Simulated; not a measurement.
# Cs2SbRuCl6, r2SCAN: a self-consistent calculation at fixed positions

Program: an electronic-structure code (development build), plane waves with its own PAW datasets. The cell is a known structure type with other elements put in, then strained and with its atoms displaced. It was generated, and needn't be a real material.

## Input

Lengths are in Å, energies in eV and positions fractional. Keys for the starting density, mixing and convergence are left out.

```yaml
crystal:
  lattice:
    - [-0.057073, 5.340085, 5.241987]
    - [5.194059, -0.007259, 5.192172]
    - [5.231227, 5.327439, -0.044427]
  atoms:
    - { symbol: Cs, position: [0.267173, 0.27346, 0.236573] }
    - { symbol: Cs, position: [0.745595, 0.735901, 0.777009] }
    - { symbol: Sb, position: [0.008307, 0.008666, 0.003062] }
    - { symbol: Ru, position: [0.49812, 0.49747, 0.485914] }
    - { symbol: Cl, position: [0.775067, 0.222504, 0.252048] }
    - { symbol: Cl, position: [0.255041, 0.759433, 0.248187] }
    - { symbol: Cl, position: [0.231794, 0.77185, 0.764173] }
    - { symbol: Cl, position: [0.790298, 0.212635, 0.750425] }
    - { symbol: Cl, position: [0.184303, 0.285803, 0.776976] }
    - { symbol: Cl, position: [0.779346, 0.742051, 0.223455] }
kpoints:
  mp_grid: { grid: [3, 3, 3], shift: [0.0, 0.5, 0.5] }
magnetization:
  spin_polarized: false
scf:
  occupations: { method: fermi_dirac, width: 0.0471 }
  lower_state_search: "off"
hamiltonian:
  pseudopotentials: { kind: paw }
  xc: r2scan
basis:
  ecutwfc: 500
```

## Result

- Free energy: -30273.3022 eV per cell, -3027.3302 eV per atom (its zero depends on the PAW datasets)
- Energy extrapolated to zero smearing: -30273.2720 eV per cell
- Valence electrons: 91
- k-points at the start of the run: 14
- Spin: not polarised

Electrons near each atom are the smooth valence density's integral over a sphere (radii in Å: Cs 1.40, Sb 1.40, Ru 1.40, Cl 1.28). The spheres may overlap, only waves up to 11 Å⁻¹ are summed, and the values aren't ionic charges.

| Atom | Electrons |
|---|---|
| Cs 1 | 6.67 |
| Cs 2 | 6.68 |
| Sb 3 | 13.06 |
| Ru 4 | 14.64 |
| Cl 5 | 6.29 |
| Cl 6 | 6.25 |
| Cl 7 | 6.25 |
| Cl 8 | 6.24 |
| Cl 9 | 6.29 |
| Cl 10 | 6.24 |

Long-wave Fourier components of the smooth valence density, as its integral over the cell times exp(-iG·r), in electrons:

| h k l | d, Å | Re | Im |
|---|---|---|---|
| 1 0 0 | 6.134 | 4.22 | -0.58 |
| 0 0 1 | 6.115 | 2.95 | -1.62 |
| 0 1 0 | 6.056 | -0.93 | -0.42 |
| 1 1 1 | 6.045 | -0.32 | -3.23 |
| 1 0 1 | 5.337 | 24.6 | 3.49 |
| 0 1 1 | 5.240 | 24.1 | 1.84 |
| 1 1 0 | 5.239 | 24.9 | -1.04 |
| 1 -1 0 | 3.746 | 21.0 | 3.87 |
| 2 1 1 | 3.740 | 21.2 | -1.78 |
| 1 0 -1 | 3.739 | 21.9 | -3.70 |
| 0 1 -1 | 3.737 | 20.8 | -0.42 |
| 1 1 2 | 3.732 | 20.4 | 1.13 |
| 1 2 1 | 3.672 | 20.4 | -0.26 |
| 2 0 1 | 3.217 | 2.21 | -1.27 |

This state isn't known to be the ground state.
